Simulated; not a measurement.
# La2Ge4Si2Li, r2SCAN: a self-consistent calculation at fixed positions

Program: an electronic-structure code (development build), plane waves with its own PAW datasets. The cell is strained, with displaced atoms. It was generated, and needn't be a real material.

## Input

Lengths are in Å, energies in eV and positions fractional. Keys for the starting density, mixing and convergence are left out.

```yaml
crystal:
  lattice:
    - [4.166035, -0.028543, -0.003579]
    - [2.155532, -10.540246, 0.094584]
    - [0.003773, 0.039985, -4.385344]
  atoms:
    - { symbol: La, position: [0.193166, 0.664896, 0.966523] }
    - { symbol: La, position: [0.886544, 0.315787, 0.01925] }
    - { symbol: Ge, position: [0.04583, 0.88841, 0.557708] }
    - { symbol: Ge, position: [0.973492, 0.10045, 0.507731] }
    - { symbol: Ge, position: [0.423661, 0.111887, 0.97169] }
    - { symbol: Ge, position: [0.535208, 0.904272, 0.999756] }
    - { symbol: Si, position: [0.277087, 0.428755, 0.557136] }
    - { symbol: Si, position: [0.730483, 0.573528, 0.496696] }
    - { symbol: Li, position: [0.984241, 0.011268, 0.991994] }
kpoints:
  mp_grid: { grid: [5, 2, 4], shift: [0.5, 0.0, 0.5] }
magnetization:
  spin_polarized: false
scf:
  occupations: { method: fermi_dirac, width: 0.0722 }
  lower_state_search: "off"
hamiltonian:
  pseudopotentials: { kind: paw }
  xc: r2scan
basis:
  ecutwfc: 500
```

## Result

- Free energy: -31226.0468 eV per cell, -3469.5608 eV per atom (its zero depends on the PAW datasets)
- Energy extrapolated to zero smearing: -31226.0131 eV per cell
- Valence electrons: 89
- k-points at the start of the run: 20
- Spin: not polarised

Electrons near each atom are the smooth valence density's integral over a sphere (radii in Å: La 1.40, Ge 1.40, Si 1.40, Li 1.40). The spheres may overlap, only waves up to 11 Å⁻¹ are summed, and the values aren't ionic charges.

| Atom | Electrons |
|---|---|
| La 1 | 8.21 |
| La 2 | 8.24 |
| Ge 3 | 13.06 |
| Ge 4 | 13.10 |
| Ge 5 | 13.26 |
| Ge 6 | 13.15 |
| Si 7 | 3.24 |
| Si 8 | 3.21 |
| Li 9 | 3.82 |

Long-wave Fourier components of the smooth valence density, as its integral over the cell times exp(-iG·r), in electrons:

| h k l | d, Å | Re | Im |
|---|---|---|---|
| 0 1 0 | 10.524 | 29.8 | -1.06 |
| 0 2 0 | 5.262 | 8.97 | -1.74 |
| 0 0 1 | 4.385 | 11.5 | 8.16 |
| 1 1 0 | 4.097 | 5.50 | -3.19 |
| 1 0 0 | 4.076 | 9.22 | -5.54 |
| 0 1 -1 | 4.074 | 3.42 | -5.76 |
| 0 1 1 | 4.021 | -1.44 | 2.50 |
| 1 2 0 | 3.604 | -8.52 | 0.92 |
| 1 -1 0 | 3.561 | -3.62 | 0.17 |
| 0 3 0 | 3.508 | -5.48 | 1.67 |
| 0 2 -1 | 3.399 | -4.13 | -2.32 |
| 0 2 1 | 3.339 | -4.76 | 0.50 |
| 1 1 -1 | 2.996 | -26.0 | -3.75 |
| 1 0 1 | 2.993 | -26.4 | -0.04 |

This state isn't known to be the ground state.
